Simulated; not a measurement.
# Fe5N2, r2SCAN: a self-consistent calculation at fixed positions

Program: an electronic-structure code (development build), plane waves with its own PAW datasets. The cell is a crystal's, with a point defect. It was generated, and needn't be a real material.

## Input

Lengths are in Å, energies in eV and positions fractional. Keys for the starting density, mixing and convergence are left out.

```yaml
crystal:
  lattice:
    - [4.892773, 0.031051, 0.076659]
    - [-2.419495, 4.17862, -0.04325]
    - [0.070592, -0.005232, 4.535839]
  atoms:
    - { symbol: Fe, position: [0.324392, 0.324994, 0.247903] }
    - { symbol: Fe, position: [0.691558, 0.012272, 0.236678] }
    - { symbol: Fe, position: [0.016127, 0.680009, 0.258072] }
    - { symbol: Fe, position: [0.98559, 0.326136, 0.759304] }
    - { symbol: Fe, position: [0.330962, 0.017277, 0.756211] }
    - { symbol: "N", position: [0.326425, 0.665151, 0.509608] }
    - { symbol: "N", position: [0.653049, 0.330288, 0.002385] }
kpoints:
  mp_grid: { grid: [4, 4, 4], shift: [0.0, 0.5, 0.0] }
magnetization:
  spin_polarized: false
scf:
  occupations: { method: fermi_dirac }
  lower_state_search: "off"
hamiltonian:
  pseudopotentials: { kind: paw }
  xc: r2scan
total_charge: -1
basis:
  ecutwfc: 500
```

## Result

- Free energy: -23179.4627 eV per cell, -3311.3518 eV per atom (its zero depends on the PAW datasets)
- Energy extrapolated to zero smearing: -23179.1895 eV per cell
- Valence electrons: 91
- k-points at the start of the run: 32
- Spin: not polarised

Electrons near each atom are the smooth valence density's integral over a sphere (radii in Å: Fe 1.40, N 1.02). The spheres may overlap, only waves up to 11 Å⁻¹ are summed, and the values aren't ionic charges.

| Atom | Electrons |
|---|---|
| Fe 1 | 15.98 |
| Fe 2 | 15.78 |
| Fe 3 | 15.80 |
| Fe 4 | 15.89 |
| Fe 5 | 15.89 |
| N 6 | 4.89 |
| N 7 | 4.98 |

Long-wave Fourier components of the smooth valence density, as its integral over the cell times exp(-iG·r), in electrons:

| h k l | d, Å | Re | Im |
|---|---|---|---|
| 0 0 1 | 4.534 | 1.97 | -13.3 |
| 1 0 0 | 4.249 | 5.11 | -11.5 |
| 1 -1 0 | 4.202 | -15.4 | -0.56 |
| 0 1 0 | 4.194 | 4.69 | -14.1 |
| 1 0 1 | 3.141 | 7.71 | 9.92 |
| 1 -1 1 | 3.126 | 1.05 | -16.0 |
| 0 1 -1 | 3.083 | -9.17 | -12.0 |
| 0 1 1 | 3.075 | 11.8 | -2.52 |
| 1 0 -1 | 3.061 | -9.34 | 2.61 |
| 1 -1 -1 | 3.039 | -1.43 | 7.05 |
| 2 -1 0 | 2.445 | -24.1 | -7.72 |
| 1 1 0 | 2.441 | -16.1 | 10.0 |
| 1 -2 0 | 2.414 | -17.3 | 7.71 |
| 0 0 2 | 2.267 | -41.8 | 0.61 |

This state isn't known to be the ground state.
